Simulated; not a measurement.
# MnO3Ba, PBE: a self-consistent calculation at fixed positions

Program: an electronic-structure code (development build), plane waves with its own PAW datasets. The cell is a known structure type with other elements put in, at an estimated volume. It was generated, and needn't be a real material.

## Input

Lengths are in Å, energies in eV and positions fractional. Keys for the starting density, mixing and convergence are left out.

```yaml
crystal:
  lattice:
    - [3.84649175, 0.0, 0.0]
    - [0.0, 3.84649175, 0.0]
    - [0.0, 0.0, 3.84649175]
  atoms:
    - { symbol: Mn, position: [0.0, 0.0, 0.0], spin: 4.5 }
    - { symbol: O, position: [0.5, 0.0, 0.0] }
    - { symbol: O, position: [0.0, 0.5, 0.0] }
    - { symbol: O, position: [0.0, 0.0, 0.5] }
    - { symbol: Ba, position: [0.5, 0.5, 0.5] }
kpoints:
  mp_grid: { grid: [5, 5, 5], shift: [0.0, 0.0, 0.0] }
magnetization:
  spin_polarized: true
scf:
  occupations: { method: fermi_dirac, width: 0.0407 }
hamiltonian:
  pseudopotentials: { kind: paw }
  xc: pbe
basis:
  ecutwfc: 420
```

## Result

- Free energy: -11553.8100 eV per cell, -2310.7620 eV per atom (its zero depends on the PAW datasets)
- Energy extrapolated to zero smearing: -11553.8070 eV per cell
- Valence electrons: 43
- k-points at the start of the run: 10
- Spin: collinear
- Total spin moment of the cell: about 3.0 μB

Electrons near each atom are the smooth valence density's integral over a sphere (radii in Å: Mn 1.40, O 0.95, Ba 1.40). The spheres may overlap, only waves up to 11 Å⁻¹ are summed, and the values aren't ionic charges. The spin moments are the program's own, from other spheres that don't overlap.

| Atom | Electrons | Spin moment, μB |
|---|---|---|
| Mn 1 | 15.61 | 2.36 |
| O 2 | 5.71 | 0.08 |
| O 3 | 5.71 | 0.08 |
| O 4 | 5.71 | 0.08 |
| Ba 5 | 7.53 | 0.01 |

Long-wave Fourier components of the smooth valence density, as the integral over the cell of the density times exp(-iG·r), in electrons:

| h k l | d, Å | Re | Im |
|---|---|---|---|
| 0 0 1 | 3.846 | 11.5 | 0.00 |
| 0 1 0 | 3.846 | 11.5 | 0.00 |
| 1 0 0 | 3.846 | 11.5 | 0.00 |
| 0 1 1 | 2.720 | 8.19 | 0.00 |
| 0 1 -1 | 2.720 | 8.19 | 0.00 |
| 1 0 1 | 2.720 | 8.19 | 0.00 |
| 1 0 -1 | 2.720 | 8.19 | 0.00 |
| 1 1 0 | 2.720 | 8.19 | 0.00 |
| 1 -1 0 | 2.720 | 8.19 | 0.00 |
| 1 1 1 | 2.221 | -3.72 | 0.00 |
| 1 1 -1 | 2.221 | -3.72 | 0.00 |
| 1 -1 1 | 2.221 | -3.72 | 0.00 |
| 1 -1 -1 | 2.221 | -3.72 | 0.00 |
| 0 0 2 | 1.923 | 16.4 | 0.00 |

This state isn't known to be the ground state.
